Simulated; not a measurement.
# Cu2La2Se2O2, PBE: a self-consistent calculation at fixed positions

Program: an electronic-structure code (development build), plane waves with its own PAW datasets. The cell is strained, with displaced atoms. It was generated, and needn't be a real material.

## Input

Lengths are in Å, energies in eV and positions fractional. Keys for the starting density, mixing and convergence are left out.

```yaml
crystal:
  lattice:
    - [4.011486, 0.10707, -0.007041]
    - [0.10707, 4.111989, 0.111826]
    - [-0.015231, 0.241888, 8.954205]
  atoms:
    - { symbol: Cu, position: [0.251017, 0.768579, 0.502407] }
    - { symbol: Cu, position: [0.734913, 0.276323, 0.490355] }
    - { symbol: La, position: [0.204992, 0.282551, 0.15115] }
    - { symbol: La, position: [0.718451, 0.733122, 0.862087] }
    - { symbol: Se, position: [0.246582, 0.260079, 0.680452] }
    - { symbol: Se, position: [0.730906, 0.771703, 0.327142] }
    - { symbol: O, position: [0.230864, 0.777115, 0.017222] }
    - { symbol: O, position: [0.761594, 0.275891, 0.010819] }
kpoints:
  mp_grid: { grid: [5, 5, 2], shift: [0.5, 0.5, 0.5] }
magnetization:
  spin_polarized: true
  magnetic_field: 30.62
scf:
  occupations: { method: fermi_dirac, width: 0.0378 }
hamiltonian:
  pseudopotentials: { kind: paw }
  xc: pbe
basis:
  ecutwfc: 420
```

## Result

- Free energy: -37834.0943 eV per cell, -4729.2618 eV per atom (its zero depends on the PAW datasets)
- Energy extrapolated to zero smearing: -37834.0943 eV per cell
- Valence electrons: 104
- k-points at the start of the run: 25
- Spin: collinear, with every site's spin moment under 0.01 μB

Electrons near each atom are the smooth valence density's integral over a sphere (radii in Å: Cu 1.40, La 1.40, Se 1.40, O 0.95). The spheres may overlap, only waves up to 11 Å⁻¹ are summed, and the values aren't ionic charges.

| Atom | Electrons |
|---|---|
| Cu 1 | 18.44 |
| Cu 2 | 18.44 |
| La 3 | 8.37 |
| La 4 | 8.25 |
| Se 5 | 15.13 |
| Se 6 | 15.19 |
| O 7 | 5.68 |
| O 8 | 5.72 |

Long-wave Fourier components of the smooth valence density, as its integral over the cell times exp(-iG·r), in electrons:

| h k l | d, Å | Re | Im |
|---|---|---|---|
| 0 0 1 | 8.944 | -26.7 | -2.05 |
| 0 0 2 | 4.472 | 24.6 | 0.62 |
| 0 1 0 | 4.103 | -1.71 | 0.08 |
| 1 0 0 | 4.007 | -1.38 | -0.07 |
| 0 1 1 | 3.809 | 11.7 | -1.81 |
| 1 0 -1 | 3.665 | -11.2 | 0.56 |
| 0 1 -1 | 3.655 | -13.1 | 1.32 |
| 1 0 1 | 3.649 | 17.9 | -0.46 |
| 0 1 2 | 3.109 | -24.0 | 3.49 |
| 1 0 -2 | 2.993 | 27.1 | 4.83 |
| 0 0 3 | 2.981 | -6.04 | -4.98 |
| 1 0 2 | 2.976 | -27.4 | -1.99 |
| 1 1 0 | 2.946 | 8.47 | -4.95 |
| 0 1 -2 | 2.945 | 21.2 | -0.05 |

This state isn't known to be the ground state.
